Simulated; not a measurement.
# MgN2Cr2, r2SCAN +U: a self-consistent calculation at fixed positions

Program: an electronic-structure code (development build), plane waves with its own PAW datasets. The cell is a known structure type with other elements put in, at an estimated volume. It was generated, and needn't be a real material.

## Input

Lengths are in Å, energies in eV and positions fractional. Keys for the starting density, mixing and convergence are left out.

```yaml
crystal:
  lattice:
    - [1.544536, 2.675211, 0.0]
    - [-1.544536, 2.675211, 0.0]
    - [0.0, 0.0, 5.318311]
  atoms:
    - { symbol: Mg, position: [0.0, 0.0, 0.0] }
    - { symbol: "N", position: [0.33333, 0.33334, 0.2759] }
    - { symbol: "N", position: [0.66667, 0.66666, 0.7241] }
    - { symbol: Cr, position: [0.33333, 0.33334, 0.622] }
    - { symbol: Cr, position: [0.66667, 0.66666, 0.378] }
kpoints:
  mp_grid: { grid: [7, 7, 4], shift: [0.0, 0.0, 0.5] }
magnetization:
  spin_polarized: false
scf:
  occupations: { method: gaussian, width: 0.0197 }
  lower_state_search: "off"
hamiltonian:
  pseudopotentials: { kind: paw }
  xc: r2scan
  hubbard:
    projectors: all-electron-ortho-atomic
    sites: [{ species: Cr, l: d, u_eff: 3.02 }]
basis:
  ecutwfc: 500
```

## Result

- Free energy: -9454.3857 eV per cell, -1890.8771 eV per atom (its zero depends on the PAW datasets)
- Energy extrapolated to zero smearing: -9454.3850 eV per cell
- Valence electrons: 48
- k-points at the start of the run: 24
- Spin: not polarised

Electrons near each atom are the smooth valence density's integral over a sphere (radii in Å: Mg 1.40, N 1.02, Cr 1.40). The spheres may overlap, only waves up to 11 Å⁻¹ are summed, and the values aren't ionic charges.

| Atom | Electrons |
|---|---|
| Mg 1 | 9.44 |
| N 2 | 5.33 |
| N 3 | 5.33 |
| Cr 4 | 15.72 |
| Cr 5 | 15.72 |

Eigenvalues of the Hubbard occupation matrices (for one spin):

- Cr 4 3d: 0.40 0.40 0.59 0.59 0.67
- Cr 5 3d: 0.40 0.40 0.59 0.59 0.67

Long-wave Fourier components of the smooth valence density, as its integral over the cell times exp(-iG·r), in electrons:

| h k l | d, Å | Re | Im |
|---|---|---|---|
| 0 0 1 | 5.318 | -10.2 | 0.00 |
| 1 0 0 | 2.675 | -5.20 | 0.00 |
| 1 1 0 | 2.675 | -5.20 | 0.00 |
| 0 1 0 | 2.675 | -5.20 | 0.00 |
| 0 0 2 | 2.659 | 1.55 | 0.00 |
| 1 0 1 | 2.390 | 17.5 | 0.00 |
| 1 0 -1 | 2.390 | 7.64 | 0.00 |
| 1 1 1 | 2.390 | 7.64 | 0.00 |
| 1 1 -1 | 2.390 | 17.5 | 0.00 |
| 0 1 1 | 2.390 | 17.5 | 0.00 |
| 0 1 -1 | 2.390 | 7.64 | 0.00 |
| 1 0 2 | 1.886 | -2.52 | 0.00 |
| 1 0 -2 | 1.886 | 16.7 | 0.00 |
| 0 1 2 | 1.886 | -2.52 | 0.00 |

This state isn't known to be the ground state.
